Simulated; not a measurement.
# S8Y4K2Cu2, r2SCAN: a self-consistent calculation at fixed positions

Program: an electronic-structure code (development build), plane waves with its own PAW datasets. The cell is a slab in vacuum. It was generated, and needn't be a real material.

## Input

Lengths are in Å, energies in eV and positions fractional. Keys for the starting density, mixing and convergence are left out.

```yaml
crystal:
  lattice:
    - [6.97275, 0.0, 0.0]
    - [0.967449, -3.699114, 0.0]
    - [0.0, 0.0, 30.01210494]
  atoms:
    - { symbol: S, position: [0.463851, 0.204681, 0.64625355] }
    - { symbol: S, position: [0.53737, 0.705873, 0.41082125] }
    - { symbol: S, position: [0.532101, 0.749652, 0.28321906] }
    - { symbol: S, position: [0.477975, 0.201447, 0.51294116] }
    - { symbol: "Y", position: [0.275262, 0.331, 0.4356621] }
    - { symbol: "Y", position: [0.73439, 0.549734, 0.6592847] }
    - { symbol: "Y", position: [0.747274, 0.569006, 0.4894775] }
    - { symbol: "Y", position: [0.268305, 0.269292, 0.71678095] }
    - { symbol: S, position: [0.997579, 0.955674, 0.46072509] }
    - { symbol: S, position: [0.996302, 0.914529, 0.68584132] }
    - { symbol: K, position: [0.774783, 0.066889, 0.34189391] }
    - { symbol: K, position: [0.205898, 0.824288, 0.57281033] }
    - { symbol: S, position: [0.12859, 0.38646, 0.34585904] }
    - { symbol: S, position: [0.856774, 0.490841, 0.57143814] }
    - { symbol: Cu, position: [0.306912, 0.803414, 0.34265108] }
    - { symbol: Cu, position: [0.661594, 0.109201, 0.57395752] }
kpoints:
  mp_grid: { grid: [3, 5, 1], shift: [0.0, 0.0, 0.0] }
magnetization:
  spin_polarized: false
scf:
  occupations: { method: fermi_dirac, width: 0.0101 }
  lower_state_search: "off"
hamiltonian:
  pseudopotentials: { kind: paw }
  xc: r2scan
efield:
  axis: 3
  dipole_correction: true
basis:
  ecutwfc: 500
```

## Result

- Free energy: -39055.1422 eV per cell, -2440.9464 eV per atom (its zero depends on the PAW datasets)
- Energy extrapolated to zero smearing: -39055.1386 eV per cell
- Valence electrons: 148
- k-points at the start of the run: 8
- Spin: not polarised

Electrons near each atom are the smooth valence density's integral over a sphere (radii in Å: S 1.32, Y 1.40, K 1.40, Cu 1.40). The spheres may overlap, only waves up to 11 Å⁻¹ are summed, and the values aren't ionic charges.

| Atom | Electrons |
|---|---|
| S 1 | 5.52 |
| S 2 | 5.44 |
| S 3 | 5.02 |
| S 4 | 5.55 |
| Y 5 | 8.80 |
| Y 6 | 8.87 |
| Y 7 | 8.91 |
| Y 8 | 8.78 |
| S 9 | 5.46 |
| S 10 | 5.42 |
| K 11 | 7.88 |
| K 12 | 7.87 |
| S 13 | 5.35 |
| S 14 | 5.55 |
| Cu 15 | 18.61 |
| Cu 16 | 18.81 |

Long-wave Fourier components of the smooth valence density, as its integral over the cell times exp(-iG·r), in electrons:

| h k l | d, Å | Re | Im |
|---|---|---|---|
| 0 0 1 | 30.012 | -102 | 1.81 |
| 0 0 2 | 15.006 | 13.3 | -1.15 |
| 0 0 3 | 10.004 | 33.0 | 4.57 |
| 0 0 4 | 7.503 | -17.8 | -15.7 |
| 1 0 0 | 6.746 | -19.2 | -0.25 |
| 1 0 1 | 6.582 | -2.20 | -2.36 |
| 1 0 -1 | 6.582 | 28.1 | -11.9 |
| 1 0 2 | 6.153 | 26.2 | 18.0 |
| 1 0 -2 | 6.153 | -29.6 | 18.0 |
| 0 0 5 | 6.002 | -10.7 | 23.0 |
| 1 0 3 | 5.593 | -30.5 | -25.0 |
| 1 0 -3 | 5.593 | 23.0 | -6.99 |
| 1 0 4 | 5.016 | 11.7 | 13.7 |
| 1 0 -4 | 5.016 | -4.17 | -6.83 |

This state isn't known to be the ground state.
